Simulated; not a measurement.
# Li3CaB2, r2SCAN: a self-consistent calculation at fixed positions

Program: an electronic-structure code (development build), plane waves with its own PAW datasets. The cell is a known structure type with other elements put in, at an estimated volume, with no exact symmetry. It was generated, and needn't be a real material.

## Input

Lengths are in Å, energies in eV and positions fractional. Keys for the starting density, mixing and convergence are left out.

```yaml
crystal:
  lattice:
    - [5.4598856, -0.02817896, -0.01155507]
    - [-2.75434672, 4.72246277, -0.00157538]
    - [-0.00607602, -0.00446489, 2.86937597]
  atoms:
    - { symbol: Li, position: [0.494985, 0.000786, 0.981176] }
    - { symbol: Li, position: [0.482869, 0.486065, 0.040794] }
    - { symbol: Li, position: [0.982343, 0.490491, 0.990809] }
    - { symbol: Ca, position: [0.989528, 0.999021, 0.486168] }
    - { symbol: B, position: [0.339551, 0.679844, 0.482695] }
    - { symbol: B, position: [0.661724, 0.327206, 0.470004] }
kpoints:
  mp_grid: { grid: [4, 4, 6], shift: [0.5, 0.0, 0.5] }
magnetization:
  spin_polarized: false
scf:
  occupations: { method: fermi_dirac, width: 0.0161 }
  lower_state_search: "off"
hamiltonian:
  pseudopotentials: { kind: paw }
  xc: r2scan
basis:
  ecutwfc: 500
```

## Result

- Free energy: -2745.5159 eV per cell, -457.5860 eV per atom (its zero depends on the PAW datasets)
- Energy extrapolated to zero smearing: -2745.5151 eV per cell
- Valence electrons: 25
- k-points at the start of the run: 48
- Spin: not polarised

Electrons near each atom are the smooth valence density's integral over a sphere (radii in Å: Li 1.40, Ca 1.40, B 1.15). The spheres may overlap, only waves up to 11 Å⁻¹ are summed, and the values aren't ionic charges.

| Atom | Electrons |
|---|---|
| Li 1 | 3.61 |
| Li 2 | 3.51 |
| Li 3 | 3.48 |
| Ca 4 | 8.52 |
| B 5 | 2.41 |
| B 6 | 2.45 |

Long-wave Fourier components of the smooth valence density, as its integral over the cell times exp(-iG·r), in electrons:

| h k l | d, Å | Re | Im |
|---|---|---|---|
| 1 -1 0 | 4.745 | 2.67 | 0.24 |
| 0 1 0 | 4.708 | 3.02 | -0.28 |
| 1 0 0 | 4.702 | 2.59 | 0.45 |
| 0 0 1 | 2.869 | -2.59 | -1.04 |
| 1 -2 0 | 2.733 | 5.45 | 0.38 |
| 2 -1 0 | 2.730 | 5.43 | 0.26 |
| 1 1 0 | 2.709 | 5.36 | 0.29 |
| 1 -1 -1 | 2.458 | -5.54 | 0.60 |
| 1 0 -1 | 2.455 | -5.49 | -0.41 |
| 0 1 -1 | 2.454 | -5.51 | -0.55 |
| 1 -1 1 | 2.453 | -5.58 | -1.38 |
| 0 1 1 | 2.447 | -5.68 | -0.06 |
| 1 0 1 | 2.444 | -5.40 | -0.28 |
| 2 -2 0 | 2.372 | 8.66 | 0.86 |

This state isn't known to be the ground state.
